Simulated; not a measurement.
# Nd2Si2Ru2, PBE: a self-consistent calculation at fixed positions

Program: an electronic-structure code (development build), plane waves with its own PAW datasets. The cell is strained, with displaced atoms. It was generated, and needn't be a real material.

## Input

Lengths are in Å, energies in eV and positions fractional. Keys for the starting density, mixing and convergence are left out.

```yaml
crystal:
  lattice:
    - [4.159264, -0.012226, 0.03395]
    - [-0.012226, 4.164904, -0.013561]
    - [0.055063, -0.021994, 6.814468]
  atoms:
    - { symbol: Nd, position: [0.202404, 0.318204, 0.667079] }
    - { symbol: Nd, position: [0.781708, 0.811057, 0.282222] }
    - { symbol: Si, position: [0.294586, 0.248285, 0.200539] }
    - { symbol: Si, position: [0.795622, 0.793835, 0.795709] }
    - { symbol: Ru, position: [0.659119, 0.289912, 0.96751] }
    - { symbol: Ru, position: [0.262496, 0.789633, 0.97158] }
kpoints:
  mp_grid: { grid: [4, 4, 3], shift: [0.5, 0.5, 0.5] }
magnetization:
  spin_polarized: true
scf:
  occupations: { method: gaussian, width: 0.1076 }
hamiltonian:
  pseudopotentials: { kind: paw }
  xc: pbe
basis:
  ecutwfc: 420
```

## Result

- Free energy: -27693.2543 eV per cell, -4615.5424 eV per atom (its zero depends on the PAW datasets)
- Energy extrapolated to zero smearing: -27693.2318 eV per cell
- Valence electrons: 68
- k-points at the start of the run: 24
- Spin: collinear
- Total spin moment of the cell: about 6.9 μB

Electrons near each atom are the smooth valence density's integral over a sphere (radii in Å: Nd 1.40, Si 1.40, Ru 1.40). The spheres may overlap, only waves up to 11 Å⁻¹ are summed, and the values aren't ionic charges. The spin moments are the program's own, from other spheres that don't overlap.

| Atom | Electrons | Spin moment, μB |
|---|---|---|
| Nd 1 | 11.72 | 3.13 |
| Nd 2 | 11.68 | 3.14 |
| Si 3 | 3.82 | 0.00 |
| Si 4 | 3.91 | -0.01 |
| Ru 5 | 15.58 | -0.06 |
| Ru 6 | 15.51 | -0.04 |

Long-wave Fourier components of the smooth valence density, as its integral over the cell times exp(-iG·r), in electrons:

| h k l | d, Å | Re | Im |
|---|---|---|---|
| 0 0 1 | 6.814 | 22.0 | 4.20 |
| 0 1 0 | 4.165 | 0.24 | 0.04 |
| 1 0 0 | 4.159 | -3.00 | -1.68 |
| 1 0 1 | 3.576 | 3.04 | 0.48 |
| 0 1 -1 | 3.564 | -9.50 | 7.63 |
| 0 1 1 | 3.543 | 11.8 | -3.36 |
| 1 0 -1 | 3.525 | -19.4 | 0.38 |
| 0 0 2 | 3.407 | 6.41 | 4.35 |
| 1 -1 0 | 2.951 | -2.69 | -3.59 |
| 1 1 0 | 2.934 | 4.46 | 5.16 |
| 1 -1 1 | 2.724 | -18.2 | -14.5 |
| 1 1 1 | 2.702 | 21.8 | 2.14 |
| 1 -1 -1 | 2.692 | -16.1 | -5.42 |
| 1 1 -1 | 2.688 | 17.4 | -3.76 |

This state isn't known to be the ground state. An open f shell has many self-consistent states, and a run often ends in a higher one.
